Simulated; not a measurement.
# Br4Se4, a composed functional: a self-consistent calculation at fixed positions

Program: an electronic-structure code (development build), plane waves with its own PAW datasets. The cell is a known structure type with other elements put in, at an estimated volume. It was generated, and needn't be a real material.

## Input

Lengths are in Å, energies in eV and positions fractional. Keys for the starting density, mixing and convergence are left out.

```yaml
crystal:
  lattice:
    - [-14.01212, 0.0, 0.0]
    - [0.0, -3.525362, 2.724002]
    - [0.0, 3.525362, 2.724002]
  atoms:
    - { symbol: Br, position: [0.83814, 0.94333, 0.05667] }
    - { symbol: Br, position: [0.16186, 0.05667, 0.94333] }
    - { symbol: Br, position: [0.66186, 0.44333, 0.55667] }
    - { symbol: Br, position: [0.33814, 0.55667, 0.44333] }
    - { symbol: Se, position: [0.9532, 0.1903, 0.4087] }
    - { symbol: Se, position: [0.0468, 0.4087, 0.1903] }
    - { symbol: Se, position: [0.5468, 0.6903, 0.9087] }
    - { symbol: Se, position: [0.4532, 0.9087, 0.6903] }
kpoints:
  mp_grid: { grid: [2, 4, 4], shift: [0.5, 0.5, 0.5] }
magnetization:
  spin_polarized: false
scf:
  occupations: { method: gaussian, width: 0.0213 }
  lower_state_search: "off"
hamiltonian:
  pseudopotentials: { kind: paw }
  xc: { exchange: r2scan, correlation: pbesol }
basis:
  ecutwfc: 500
```

## Result

- Free energy: -33131.8531 eV per cell, -4141.4816 eV per atom (its zero depends on the PAW datasets)
- Energy extrapolated to zero smearing: -33131.8531 eV per cell
- Valence electrons: 92
- k-points at the start of the run: 6
- Spin: not polarised

Electrons near each atom are the smooth valence density's integral over a sphere (radii in Å: Br 1.40, Se 1.40). The spheres may overlap, only waves up to 11 Å⁻¹ are summed, and the values aren't ionic charges.

| Atom | Electrons |
|---|---|
| Br 1 | 6.10 |
| Br 2 | 6.10 |
| Br 3 | 6.10 |
| Br 4 | 6.10 |
| Se 5 | 15.38 |
| Se 6 | 15.38 |
| Se 7 | 15.38 |
| Se 8 | 15.38 |

Long-wave Fourier components of the smooth valence density, as its integral over the cell times exp(-iG·r), in electrons:

| h k l | d, Å | Re | Im |
|---|---|---|---|
| 2 0 0 | 7.006 | 38.1 | 0.00 |
| 1 0 1 | 4.120 | -3.00 | -35.7 |
| 1 0 -1 | 4.120 | -3.00 | 35.7 |
| 1 1 0 | 4.120 | -3.00 | -35.7 |
| 1 -1 0 | 4.120 | -3.00 | 35.7 |
| 2 0 1 | 3.672 | -0.43 | -15.9 |
| 2 0 -1 | 3.672 | 0.43 | -15.9 |
| 2 1 0 | 3.672 | 0.43 | 15.9 |
| 2 -1 0 | 3.672 | -0.43 | 15.9 |
| 0 1 -1 | 3.525 | 20.2 | 0.00 |
| 4 0 0 | 3.503 | 9.45 | 0.00 |
| 1 1 -1 | 3.419 | -20.9 | 0.00 |
| 1 -1 1 | 3.419 | 20.9 | 0.00 |
| 3 0 1 | 3.168 | -18.4 | -20.9 |

This state isn't known to be the ground state.
